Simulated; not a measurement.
# Cu2As2Se2O2, LDA +U: a self-consistent calculation at fixed positions

Program: an electronic-structure code (development build), plane waves with its own PAW datasets. The cell is a known structure type with other elements put in, then strained and with its atoms displaced. It was generated, and needn't be a real material.

## Input

Lengths are in Å, energies in eV and positions fractional. Keys for the starting density, mixing and convergence are left out.

```yaml
crystal:
  lattice:
    - [4.012466, -0.01532, 0.018833]
    - [-0.01532, 3.853898, -0.060765]
    - [0.040737, -0.131439, 8.196315]
  atoms:
    - { symbol: Cu, position: [0.232085, 0.755868, 0.519111] }
    - { symbol: Cu, position: [0.707757, 0.255909, 0.481078] }
    - { symbol: As, position: [0.219911, 0.237619, 0.138391] }
    - { symbol: As, position: [0.665319, 0.752335, 0.80999] }
    - { symbol: Se, position: [0.26154, 0.26836, 0.666674] }
    - { symbol: Se, position: [0.7861, 0.768147, 0.336222] }
    - { symbol: O, position: [0.267818, 0.720176, 0.987123] }
    - { symbol: O, position: [0.708359, 0.304031, 0.972672] }
kpoints:
  mp_grid: { grid: [5, 5, 3], shift: [0.0, 0.5, 0.5] }
magnetization:
  spin_polarized: true
scf:
  occupations: { method: fermi_dirac }
hamiltonian:
  pseudopotentials: { kind: paw }
  xc: lda
  hubbard:
    projectors: all-electron-ortho-atomic
    sites: [{ species: Cu, l: d, u_eff: 1.28 }]
    double_counting: amf
basis:
  ecutwfc: 420
```

## Result

- Free energy: -34531.0787 eV per cell, -4316.3848 eV per atom (its zero depends on the PAW datasets)
- Energy extrapolated to zero smearing: -34531.0647 eV per cell
- Valence electrons: 112
- k-points at the start of the run: 38
- Spin: collinear, with every site's spin moment under 0.01 μB

Electrons near each atom are the smooth valence density's integral over a sphere (radii in Å: Cu 1.40, As 1.40, Se 1.40, O 0.95). The spheres may overlap, only waves up to 11 Å⁻¹ are summed, and the values aren't ionic charges.

| Atom | Electrons |
|---|---|
| Cu 1 | 18.91 |
| Cu 2 | 18.89 |
| As 3 | 13.39 |
| As 4 | 13.58 |
| Se 5 | 15.26 |
| Se 6 | 15.23 |
| O 7 | 5.43 |
| O 8 | 5.39 |

Long-wave Fourier components of the smooth valence density, as its integral over the cell times exp(-iG·r), in electrons:

| h k l | d, Å | Re | Im |
|---|---|---|---|
| 0 0 1 | 8.193 | -25.8 | 3.92 |
| 0 0 2 | 4.096 | 18.7 | -0.73 |
| 1 0 0 | 4.012 | -6.03 | -2.21 |
| 0 1 0 | 3.852 | -1.56 | 0.28 |
| 1 0 1 | 3.617 | 5.66 | -12.6 |
| 1 0 -1 | 3.590 | -7.82 | 6.13 |
| 0 1 -1 | 3.530 | -0.68 | 0.14 |
| 0 1 1 | 3.444 | -3.06 | -5.88 |
| 1 0 2 | 2.880 | -41.5 | -8.67 |
| 1 0 -2 | 2.853 | 39.2 | -0.71 |
| 0 1 -2 | 2.852 | 24.4 | -5.34 |
| 1 -1 0 | 2.789 | 3.27 | -2.22 |
| 1 1 0 | 2.768 | -1.11 | 2.56 |
| 0 1 2 | 2.763 | -28.3 | -3.94 |

This state isn't known to be the ground state.
